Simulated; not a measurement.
# S8Mo4, a composed functional: a self-consistent calculation at fixed positions

Program: an electronic-structure code (development build), plane waves with its own PAW datasets. The cell is a crystal's, with a point defect. It was generated, and needn't be a real material.

## Input

Lengths are in Å, energies in eV and positions fractional. Keys for the starting density, mixing and convergence are left out.

```yaml
crystal:
  lattice:
    - [-0.016832, 4.902966, 4.933394]
    - [5.021647, -0.11634, 5.032903]
    - [4.897445, 4.878273, 0.007862]
  atoms:
    - { symbol: S, position: [0.60329, 0.650356, 0.634426] }
    - { symbol: S, position: [0.084457, 0.642626, 0.628638] }
    - { symbol: S, position: [0.617239, 0.636305, 0.099298] }
    - { symbol: S, position: [0.638685, 0.104294, 0.638034] }
    - { symbol: S, position: [0.090468, 0.144038, 0.145723] }
    - { symbol: S, position: [0.624243, 0.120058, 0.116167] }
    - { symbol: S, position: [0.137686, 0.135648, 0.603318] }
    - { symbol: S, position: [0.150828, 0.594973, 0.163551] }
    - { symbol: Mo, position: [0.379421, 0.385636, 0.402545] }
    - { symbol: Mo, position: [0.805035, 0.383101, 0.411145] }
    - { symbol: Mo, position: [0.397566, 0.42535, 0.794454] }
    - { symbol: Mo, position: [0.402812, 0.789088, 0.39785] }
kpoints:
  mp_grid: { grid: [3, 3, 3], shift: [0.0, 0.0, 0.0] }
magnetization:
  spin_polarized: false
scf:
  occupations: { method: fermi_dirac }
  lower_state_search: "off"
hamiltonian:
  pseudopotentials: { kind: paw }
  xc: { exchange: slater, correlation: pbe }
basis:
  ecutwfc: 420
```

## Result

- Free energy: -26013.4537 eV per cell, -2167.7878 eV per atom (its zero depends on the PAW datasets)
- Energy extrapolated to zero smearing: -26013.3086 eV per cell
- Valence electrons: 104
- k-points at the start of the run: 14
- Spin: not polarised

Electrons near each atom are the smooth valence density's integral over a sphere (radii in Å: S 1.32, Mo 1.40). The spheres may overlap, only waves up to 11 Å⁻¹ are summed, and the values aren't ionic charges.

| Atom | Electrons |
|---|---|
| S 1 | 5.66 |
| S 2 | 5.34 |
| S 3 | 5.36 |
| S 4 | 5.39 |
| S 5 | 5.02 |
| S 6 | 5.00 |
| S 7 | 5.11 |
| S 8 | 5.20 |
| Mo 9 | 12.76 |
| Mo 10 | 12.73 |
| Mo 11 | 12.81 |
| Mo 12 | 12.88 |

Long-wave Fourier components of the smooth valence density, as its integral over the cell times exp(-iG·r), in electrons:

| h k l | d, Å | Re | Im |
|---|---|---|---|
| 0 1 0 | 5.864 | -24.5 | -9.19 |
| 1 0 0 | 5.710 | -23.0 | -10.1 |
| 1 1 1 | 5.684 | -20.6 | 9.31 |
| 0 0 1 | 5.672 | -25.8 | -8.91 |
| 1 1 0 | 4.978 | 12.6 | 0.39 |
| 0 1 1 | 4.966 | 9.14 | 0.54 |
| 1 0 1 | 4.947 | 7.79 | 0.42 |
| 1 -1 0 | 3.555 | 3.33 | 6.70 |
| 1 2 1 | 3.553 | 2.73 | -3.15 |
| 0 1 -1 | 3.541 | 5.30 | 2.12 |
| 1 0 -1 | 3.479 | 3.68 | 3.17 |
| 2 1 1 | 3.478 | 1.91 | -6.39 |
| 1 1 2 | 3.456 | 2.01 | -2.19 |
| 0 2 1 | 3.040 | 10.4 | -6.99 |

This state isn't known to be the ground state.
